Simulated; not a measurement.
# AuK2Cl6, PBE: a self-consistent calculation at fixed positions

Program: an electronic-structure code (development build), plane waves with its own PAW datasets. The cell is a known structure type with other elements put in, then strained and with its atoms displaced. It was generated, and needn't be a real material.

## Input

Lengths are in Å, energies in eV and positions fractional. Keys for the starting density, mixing and convergence are left out.

```yaml
crystal:
  lattice:
    - [0.225021, 4.870377, 4.813158]
    - [5.21211, 0.047895, 4.990284]
    - [5.137318, 4.972711, 0.122686]
  atoms:
    - { symbol: Au, position: [0.978755, 0.003385, 0.98528] }
    - { symbol: K, position: [0.268331, 0.272397, 0.226281] }
    - { symbol: K, position: [0.757191, 0.75059, 0.753699] }
    - { symbol: Cl, position: [0.756738, 0.247717, 0.217795] }
    - { symbol: Cl, position: [0.23253, 0.761399, 0.240405] }
    - { symbol: Cl, position: [0.213916, 0.767643, 0.776587] }
    - { symbol: Cl, position: [0.768102, 0.197173, 0.795609] }
    - { symbol: Cl, position: [0.23086, 0.17861, 0.799219] }
    - { symbol: Cl, position: [0.780047, 0.74872, 0.213326] }
kpoints:
  mp_grid: { grid: [3, 3, 3], shift: [0.5, 0.5, 0.5] }
magnetization:
  spin_polarized: false
scf:
  occupations: { method: fermi_dirac }
  lower_state_search: "off"
hamiltonian:
  pseudopotentials: { kind: paw }
  xc: pbe
basis:
  ecutwfc: 420
```

## Result

- Free energy: -22707.2678 eV per cell, -2523.0298 eV per atom (its zero depends on the PAW datasets)
- Energy extrapolated to zero smearing: -22707.2122 eV per cell
- Valence electrons: 79
- k-points at the start of the run: 14
- Spin: not polarised

Electrons near each atom are the smooth valence density's integral over a sphere (radii in Å: Au 1.40, K 1.40, Cl 1.28). The spheres may overlap, only waves up to 11 Å⁻¹ are summed, and the values aren't ionic charges.

| Atom | Electrons |
|---|---|
| Au 1 | 18.87 |
| K 2 | 7.80 |
| K 3 | 7.79 |
| Cl 4 | 6.23 |
| Cl 5 | 6.19 |
| Cl 6 | 6.32 |
| Cl 7 | 6.74 |
| Cl 8 | 6.47 |
| Cl 9 | 6.33 |

Long-wave Fourier components of the smooth valence density, as its integral over the cell times exp(-iG·r), in electrons:

| h k l | d, Å | Re | Im |
|---|---|---|---|
| 1 1 1 | 5.840 | 19.7 | 3.47 |
| 0 1 0 | 5.770 | 20.8 | 0.65 |
| 0 0 1 | 5.654 | 24.5 | 1.14 |
| 1 0 0 | 5.501 | 19.9 | 2.20 |
| 0 1 1 | 5.053 | 12.7 | 3.82 |
| 1 0 1 | 4.896 | 12.4 | 5.31 |
| 1 1 0 | 4.833 | 13.4 | 3.70 |
| 1 2 1 | 3.604 | 16.6 | -1.45 |
| 1 1 2 | 3.571 | 15.8 | 4.68 |
| 1 -1 0 | 3.463 | 15.9 | -0.33 |
| 0 1 -1 | 3.461 | 17.4 | -7.35 |
| 2 1 1 | 3.418 | 15.1 | 2.53 |
| 1 0 -1 | 3.392 | 16.4 | -0.77 |
| 1 2 2 | 3.102 | 9.63 | 3.33 |

This state isn't known to be the ground state.
